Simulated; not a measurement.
# Os2Mo6, a composed functional: a self-consistent calculation at fixed positions

Program: an electronic-structure code (development build), plane waves with its own PAW datasets. The cell is strained, with displaced atoms. It was generated, and needn't be a real material.

## Input

Lengths are in Å, energies in eV and positions fractional. Keys for the starting density, mixing and convergence are left out.

```yaml
crystal:
  lattice:
    - [4.953463, -0.00253, -0.006905]
    - [-0.00253, 4.954416, 0.011103]
    - [-0.006905, 0.011103, 4.948117]
  atoms:
    - { symbol: Os, position: [0.007679, 0.012797, 0.001095] }
    - { symbol: Os, position: [0.508355, 0.493704, 0.49891] }
    - { symbol: Mo, position: [0.243469, 0.993021, 0.50481] }
    - { symbol: Mo, position: [0.511941, 0.762688, 0.996424] }
    - { symbol: Mo, position: [0.736332, 0.997809, 0.499238] }
    - { symbol: Mo, position: [0.502531, 0.247072, 0.000923] }
    - { symbol: Mo, position: [0.976767, 0.502346, 0.759181] }
    - { symbol: Mo, position: [0.001645, 0.490048, 0.248594] }
kpoints:
  mp_grid: { grid: [4, 4, 4], shift: [0.0, 0.5, 0.5] }
magnetization:
  spin_polarized: false
scf:
  occupations: { method: fermi_dirac }
  lower_state_search: "off"
hamiltonian:
  pseudopotentials: { kind: paw }
  xc: { exchange: r2scan, correlation: pbe }
basis:
  ecutwfc: 500
```

## Result

- Free energy: -52592.6253 eV per cell, -6574.0782 eV per atom (its zero depends on the PAW datasets)
- Energy extrapolated to zero smearing: -52592.5118 eV per cell
- Valence electrons: 116
- k-points at the start of the run: 32
- Spin: not polarised

Electrons near each atom are the smooth valence density's integral over a sphere (radii in Å: Os 1.40, Mo 1.40). The spheres may overlap, only waves up to 11 Å⁻¹ are summed, and the values aren't ionic charges.

| Atom | Electrons |
|---|---|
| Os 1 | 15.13 |
| Os 2 | 15.10 |
| Mo 3 | 12.93 |
| Mo 4 | 12.95 |
| Mo 5 | 12.97 |
| Mo 6 | 12.99 |
| Mo 7 | 12.96 |
| Mo 8 | 12.94 |

Long-wave Fourier components of the smooth valence density, as its integral over the cell times exp(-iG·r), in electrons:

| h k l | d, Å | Re | Im |
|---|---|---|---|
| 0 1 0 | 4.954 | 1.07 | -1.46 |
| 1 0 0 | 4.953 | -0.58 | 2.53 |
| 0 0 1 | 4.948 | 0.73 | 0.27 |
| 0 1 1 | 3.509 | 2.40 | -0.73 |
| 1 0 -1 | 3.506 | 5.21 | 0.10 |
| 1 -1 0 | 3.505 | 2.16 | -1.43 |
| 1 1 0 | 3.501 | 1.55 | -3.05 |
| 1 0 1 | 3.496 | 3.02 | -0.39 |
| 0 1 -1 | 3.493 | 4.32 | -1.20 |
| 1 -1 -1 | 2.867 | -1.96 | 1.06 |
| 1 1 1 | 2.860 | -0.58 | -1.02 |
| 1 1 -1 | 2.856 | -2.64 | -0.91 |
| 1 -1 1 | 2.853 | 1.55 | 1.00 |
| 0 2 0 | 2.477 | 26.6 | 1.45 |

This state isn't known to be the ground state.
